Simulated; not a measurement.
# H4O4Mg2C3P, a composed functional: a self-consistent calculation at fixed positions

Program: an electronic-structure code (development build), plane waves with its own PAW datasets. The cell is a crystal's, with a point defect. It was generated, and needn't be a real material.

## Input

Lengths are in Å, energies in eV and positions fractional. Keys for the starting density, mixing and convergence are left out.

```yaml
crystal:
  lattice:
    - [4.169162, 2.391281, 0.00638]
    - [-1.396102, 2.402334, -0.000742]
    - [0.037854, 0.012742, 29.580806]
  atoms:
    - { symbol: H, position: [0.341196, 0.979683, 0.382846] }
    - { symbol: H, position: [0.828945, 0.508253, 0.385595] }
    - { symbol: O, position: [0.353284, 0.999211, 0.422135] }
    - { symbol: O, position: [0.80998, 0.486761, 0.41569] }
    - { symbol: Mg, position: [0.003169, 0.998697, 0.457399] }
    - { symbol: Mg, position: [0.527553, 0.483044, 0.460995] }
    - { symbol: O, position: [0.149588, 0.499183, 0.498584] }
    - { symbol: O, position: [0.677918, 0.026458, 0.495876] }
    - { symbol: H, position: [0.184042, 0.504279, 0.532435] }
    - { symbol: H, position: [0.676564, 0.007436, 0.531185] }
    - { symbol: C, position: [0.161382, 0.550422, 0.615766] }
    - { symbol: C, position: [0.674338, 0.011895, 0.616168] }
    - { symbol: P, position: [0.33299, 0.95379, 0.615121] }
    - { symbol: C, position: [0.833853, 0.50764, 0.614746] }
kpoints:
  mp_grid: { grid: [4, 6, 1], shift: [0.5, 0.5, 0.0] }
magnetization:
  spin_polarized: false
scf:
  occupations: { method: gaussian, width: 0.0255 }
  lower_state_search: "off"
hamiltonian:
  pseudopotentials: { kind: paw }
  xc: { exchange: { pbe: 0.86, rpbe: 0.14 }, correlation: pbe }
basis:
  ecutwfc: 420
```

## Result

- Free energy: -7689.3795 eV per cell, -549.2414 eV per atom (its zero depends on the PAW datasets)
- Energy extrapolated to zero smearing: -7689.3779 eV per cell
- Valence electrons: 65
- k-points at the start of the run: 12
- Spin: not polarised

Electrons near each atom are the smooth valence density's integral over a sphere (radii in Å: H 0.66, O 0.95, Mg 1.40, C 1.06, P 1.39). The spheres may overlap, only waves up to 11 Å⁻¹ are summed, and the values aren't ionic charges.

| Atom | Electrons |
|---|---|
| H 1 | 0.68 |
| H 2 | 1.26 |
| O 3 | 5.79 |
| O 4 | 6.02 |
| Mg 5 | 10.32 |
| Mg 6 | 10.81 |
| O 7 | 5.90 |
| O 8 | 5.95 |
| H 9 | 0.94 |
| H 10 | 0.87 |
| C 11 | 4.67 |
| C 12 | 4.26 |
| P 13 | 6.66 |
| C 14 | 4.05 |

Long-wave Fourier components of the smooth valence density, as its integral over the cell times exp(-iG·r), in electrons:

| h k l | d, Å | Re | Im |
|---|---|---|---|
| 0 0 1 | 29.581 | -57.7 | -0.83 |
| 0 0 2 | 14.790 | 39.3 | 5.01 |
| 0 0 3 | 9.860 | -17.5 | -13.2 |
| 0 0 4 | 7.395 | 0.89 | 22.7 |
| 0 0 5 | 5.916 | 6.03 | -28.8 |
| 0 0 6 | 4.930 | -3.98 | 28.3 |
| 1 0 0 | 4.806 | -0.17 | 2.63 |
| 1 0 1 | 4.746 | 1.01 | -1.82 |
| 1 0 -1 | 4.742 | -0.74 | -2.92 |
| 1 0 2 | 4.574 | -1.58 | 0.70 |
| 1 0 -2 | 4.567 | 1.45 | 2.64 |
| 1 0 3 | 4.325 | 1.73 | 0.39 |
| 1 0 -3 | 4.316 | -1.81 | -1.90 |
| 0 0 7 | 4.226 | -2.37 | -20.9 |

This state isn't known to be the ground state.
